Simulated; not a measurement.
# Cl3Np, r2SCAN: a self-consistent calculation at fixed positions

Program: an electronic-structure code (development build), plane waves with its own PAW datasets. The cell is a known structure type with other elements put in, at an estimated volume. It was generated, and needn't be a real material.

## Input

Lengths are in Å, energies in eV and positions fractional. Keys for the starting density, mixing and convergence are left out.

```yaml
crystal:
  lattice:
    - [4.70357, 0.0, 0.0]
    - [0.0, 4.70357, 0.0]
    - [0.0, 0.0, 4.70357]
  atoms:
    - { symbol: Cl, position: [0.0, 0.5, 0.5] }
    - { symbol: Cl, position: [0.5, 0.0, 0.5] }
    - { symbol: Cl, position: [0.5, 0.5, 0.0] }
    - { symbol: Np, position: [0.0, 0.0, 0.0] }
kpoints:
  mp_grid: { grid: [4, 4, 4], shift: [0.0, 0.0, 0.0] }
magnetization:
  spin_polarized: false
scf:
  occupations: { method: fermi_dirac }
  lower_state_search: standard
hamiltonian:
  pseudopotentials: { kind: paw }
  xc: r2scan
basis:
  ecutwfc: 500
```

## Result

- Free energy: -17826.7206 eV per cell, -4456.6801 eV per atom (its zero depends on the PAW datasets)
- Energy extrapolated to zero smearing: -17826.5346 eV per cell
- Valence electrons: 36
- k-points at the start of the run: 36 (the crystal's symmetry wasn't imposed)
- Spin: not polarised

Electrons near each atom are the smooth valence density's integral over a sphere (radii in Å: Cl 1.28, Np 1.40). The spheres may overlap, only waves up to 11 Å⁻¹ are summed, and the values aren't ionic charges.

| Atom | Electrons |
|---|---|
| Cl 1 | 6.19 |
| Cl 2 | 6.19 |
| Cl 3 | 6.19 |
| Np 4 | 11.71 |

Long-wave Fourier components of the smooth valence density, as the integral over the cell of the density times exp(-iG·r), in electrons:

| h k l | d, Å | Re | Im |
|---|---|---|---|
| 0 0 1 | 4.704 | 4.47 | 0.00 |
| 0 1 0 | 4.704 | 4.47 | 0.00 |
| 1 0 0 | 4.704 | 4.47 | 0.00 |
| 0 1 1 | 3.326 | 3.44 | 0.00 |
| 0 1 -1 | 3.326 | 3.44 | 0.00 |
| 1 0 1 | 3.326 | 3.44 | 0.00 |
| 1 0 -1 | 3.326 | 3.44 | 0.00 |
| 1 1 0 | 3.326 | 3.44 | 0.00 |
| 1 -1 0 | 3.326 | 3.44 | 0.00 |
| 1 1 1 | 2.716 | 14.8 | 0.00 |
| 1 1 -1 | 2.716 | 14.8 | 0.00 |
| 1 -1 1 | 2.716 | 14.8 | 0.00 |
| 1 -1 -1 | 2.716 | 14.8 | 0.00 |
| 0 0 2 | 2.352 | 11.1 | 0.00 |

This state isn't known to be the ground state.
